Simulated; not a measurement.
# Pt3Ce3Mg3, PBE: a self-consistent calculation at fixed positions

Program: an electronic-structure code (development build), plane waves with its own PAW datasets. The cell is a crystal's, with a point defect. It was generated, and needn't be a real material.

## Input

Lengths are in Å, energies in eV and positions fractional. Keys for the starting density, mixing and convergence are left out.

```yaml
crystal:
  lattice:
    - [7.627049, -0.17212, -0.021102]
    - [-3.962585, 6.71636, -0.00662]
    - [-0.011566, -0.010867, 4.036695]
  atoms:
    - { symbol: Pt, position: [0.985329, 0.00212, 0.002229] }
    - { symbol: Ce, position: [0.413804, 0.002102, 0.003357] }
    - { symbol: Ce, position: [0.583641, 0.587397, 0.002005] }
    - { symbol: Ce, position: [0.995183, 0.406604, 0.000888] }
    - { symbol: Mg, position: [0.757409, 0.991216, 0.51445] }
    - { symbol: Pt, position: [0.244148, 0.234528, 0.493429] }
    - { symbol: Mg, position: [0.999799, 0.763727, 0.494536] }
    - { symbol: Mg, position: [0.668621, 0.33626, 0.497728] }
    - { symbol: Pt, position: [0.316661, 0.665091, 0.491634] }
kpoints:
  mp_grid: { grid: [3, 3, 5], shift: [0.0, 0.5, 0.5] }
magnetization:
  spin_polarized: false
scf:
  occupations: { method: fermi_dirac }
  lower_state_search: "off"
hamiltonian:
  pseudopotentials: { kind: paw }
  xc: pbe
basis:
  ecutwfc: 420
```

## Result

- Free energy: -63072.2133 eV per cell, -7008.0237 eV per atom (its zero depends on the PAW datasets)
- Energy extrapolated to zero smearing: -63071.8627 eV per cell
- Valence electrons: 120
- k-points at the start of the run: 23
- Spin: not polarised

Electrons near each atom are the smooth valence density's integral over a sphere (radii in Å: Pt 1.40, Ce 1.40, Mg 1.40). The spheres may overlap, only waves up to 11 Å⁻¹ are summed, and the values aren't ionic charges.

| Atom | Electrons |
|---|---|
| Pt 1 | 17.04 |
| Ce 2 | 9.33 |
| Ce 3 | 9.32 |
| Ce 4 | 9.36 |
| Mg 5 | 9.15 |
| Pt 6 | 16.86 |
| Mg 7 | 9.06 |
| Mg 8 | 9.22 |
| Pt 9 | 16.96 |

Long-wave Fourier components of the smooth valence density, as the integral over the cell of the density times exp(-iG·r), in electrons:

| h k l | d, Å | Re | Im |
|---|---|---|---|
| 1 -1 0 | 6.739 | 13.3 | 6.20 |
| 0 1 0 | 6.625 | 8.09 | -1.08 |
| 1 0 0 | 6.481 | 8.23 | -12.1 |
| 0 0 1 | 4.037 | -17.1 | -1.40 |
| 1 -2 0 | 3.898 | 21.6 | 9.47 |
| 2 -1 0 | 3.811 | 17.9 | -2.65 |
| 1 1 0 | 3.749 | 13.9 | 3.97 |
| 1 -1 -1 | 3.466 | 6.05 | -1.08 |
| 1 -1 1 | 3.459 | 4.91 | -1.35 |
| 0 1 -1 | 3.456 | 8.93 | -1.06 |
| 0 1 1 | 3.439 | 9.31 | 0.55 |
| 1 0 -1 | 3.438 | 10.1 | 10.5 |
| 1 0 1 | 3.415 | 6.72 | 10.5 |
| 2 -2 0 | 3.369 | 11.5 | -3.38 |

This state isn't known to be the ground state. Spin polarisation was switched off, and a magnetic state may lie much lower.
